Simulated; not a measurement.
# Ge4Pd4Br2, a composed functional: a self-consistent calculation at fixed positions

Program: an electronic-structure code (development build), plane waves with its own PAW datasets. The cell is a known structure type with other elements put in, at an estimated volume. It was generated, and needn't be a real material.

## Input

Lengths are in Å, energies in eV and positions fractional. Keys for the starting density, mixing and convergence are left out.

```yaml
crystal:
  lattice:
    - [7.302565, 0.0, 0.0]
    - [0.0, 7.302565, 0.0]
    - [0.0, 0.0, 3.475227]
  atoms:
    - { symbol: Ge, position: [0.1744, 0.6744, 0.5] }
    - { symbol: Ge, position: [0.3256, 0.1744, 0.5] }
    - { symbol: Ge, position: [0.8256, 0.3256, 0.5] }
    - { symbol: Ge, position: [0.6744, 0.8256, 0.5] }
    - { symbol: Pd, position: [0.3763, 0.8763, 0.0] }
    - { symbol: Pd, position: [0.1237, 0.3763, 0.0] }
    - { symbol: Pd, position: [0.6237, 0.1237, 0.0] }
    - { symbol: Pd, position: [0.8763, 0.6237, 0.0] }
    - { symbol: Br, position: [0.0, 0.0, 0.0] }
    - { symbol: Br, position: [0.5, 0.5, 0.0] }
kpoints:
  mp_grid: { grid: [2, 2, 3], shift: [0, 0, 0] }
magnetization:
  spin_polarized: false
scf:
  occupations: { method: fermi_dirac, width: 0.0337 }
hamiltonian:
  pseudopotentials: { kind: paw }
  xc:
    exchange: pbe
    correlation: pbe
    exx: { coeff: 0.481, omega: 0.162 }
basis:
  ecutwfc: 420
```

## Result

The hybrid ran on the mesh above. Its free energy and density were then corrected to a 3×3×5 mesh, by adding the change that a PBE run showed between the two meshes.

- Free energy: -50671.3352 eV per cell, -5067.1335 eV per atom (its zero depends on the PAW datasets)
- Valence electrons: 142
- k-points at the start of the run: 6
- Spin: not polarised

Electrons near each atom are the smooth valence density's integral over a sphere (radii in Å: Ge 1.40, Pd 1.40, Br 1.40). The spheres may overlap, only waves up to 11 Å⁻¹ are summed, and the values aren't ionic charges.

| Atom | Electrons |
|---|---|
| Ge 1 | 12.52 |
| Ge 2 | 12.52 |
| Ge 3 | 12.52 |
| Ge 4 | 12.52 |
| Pd 5 | 17.39 |
| Pd 6 | 17.39 |
| Pd 7 | 17.39 |
| Pd 8 | 17.39 |
| Br 9 | 6.17 |
| Br 10 | 6.17 |

Long-wave Fourier components of the smooth valence density, as its integral over the cell times exp(-iG·r), in electrons:

| h k l | d, Å | Re | Im |
|---|---|---|---|
| 1 1 0 | 5.164 | -31.1 | 0.00 |
| 1 -1 0 | 5.164 | -31.1 | 0.00 |
| 0 2 0 | 3.651 | -15.9 | 0.00 |
| 2 0 0 | 3.651 | -15.9 | 0.00 |
| 0 0 1 | 3.475 | 17.9 | 0.00 |
| 1 2 0 | 3.266 | 6.09 | 0.00 |
| 1 -2 0 | 3.266 | -6.09 | 0.00 |
| 2 1 0 | 3.266 | -6.09 | 0.00 |
| 2 -1 0 | 3.266 | 6.09 | 0.00 |
| 1 1 1 | 2.883 | -10.0 | 0.00 |
| 1 1 -1 | 2.883 | -10.0 | 0.00 |
| 1 -1 1 | 2.883 | -10.0 | 0.00 |
| 1 -1 -1 | 2.883 | -10.0 | 0.00 |
| 2 2 0 | 2.582 | 16.3 | 0.00 |

This state isn't known to be the ground state.
